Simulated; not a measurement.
# NaCa2Rh, r2SCAN0: a self-consistent calculation at fixed positions

Program: an electronic-structure code (development build), plane waves with its own PAW datasets. The cell is a known structure type with other elements put in, at an estimated volume. It was generated, and needn't be a real material.

## Input

Lengths are in Å, energies in eV and positions fractional. Keys for the starting density, mixing and convergence are left out.

```yaml
crystal:
  lattice:
    - [3.824702, 0.0, 0.0]
    - [-1.912351, 3.312293, 0.0]
    - [0.0, -2.208191, 6.391788]
  atoms:
    - { symbol: Na, position: [0.0, 0.0, 0.0] }
    - { symbol: Ca, position: [0.234, 0.468, 0.702] }
    - { symbol: Ca, position: [0.766, 0.532, 0.298] }
    - { symbol: Rh, position: [0.5, 0.0, 0.5] }
kpoints:
  mp_grid: { grid: [3, 4, 2], shift: [0, 0, 0] }
magnetization:
  spin_polarized: false
scf:
  occupations: { method: fermi_dirac }
hamiltonian:
  pseudopotentials: { kind: paw }
  xc: r2scan0
basis:
  ecutwfc: 500
```

## Result

The hybrid ran on the mesh above. Its free energy and density were then corrected to a 6×6×3 mesh, by adding the change that an r2SCAN run showed between the two meshes.

- Free energy: -11543.3745 eV per cell, -2885.8436 eV per atom (its zero depends on the PAW datasets)
- Valence electrons: 46
- k-points at the start of the run: 14
- Spin: not polarised

Electrons near each atom are the smooth valence density's integral over a sphere (radii in Å: Na 1.40, Ca 1.40, Rh 1.40). The spheres may overlap, only waves up to 11 Å⁻¹ are summed, and the values aren't ionic charges.

| Atom | Electrons |
|---|---|
| Na 1 | 8.44 |
| Ca 2 | 8.83 |
| Ca 3 | 8.83 |
| Rh 4 | 16.67 |

Long-wave Fourier components of the smooth valence density, as its integral over the cell times exp(-iG·r), in electrons:

| h k l | d, Å | Re | Im |
|---|---|---|---|
| 0 0 1 | 6.392 | -12.3 | 0.00 |
| 0 1 -1 | 3.264 | -3.68 | 0.00 |
| 1 0 0 | 3.264 | -3.67 | 0.00 |
| 1 -1 0 | 3.264 | -3.67 | 0.00 |
| 0 0 2 | 3.196 | 8.46 | 0.00 |
| 0 1 0 | 3.131 | 6.58 | 0.00 |
| 1 0 -1 | 3.131 | 6.59 | 0.00 |
| 1 -1 1 | 3.131 | 6.59 | 0.00 |
| 0 1 -2 | 2.725 | 25.6 | 0.00 |
| 1 0 1 | 2.725 | 25.6 | 0.00 |
| 1 -1 -1 | 2.725 | 25.6 | 0.00 |
| 0 1 1 | 2.507 | 1.67 | 0.00 |
| 1 0 -2 | 2.507 | 1.69 | 0.00 |
| 1 -1 2 | 2.507 | 1.70 | 0.00 |

This state isn't known to be the ground state.
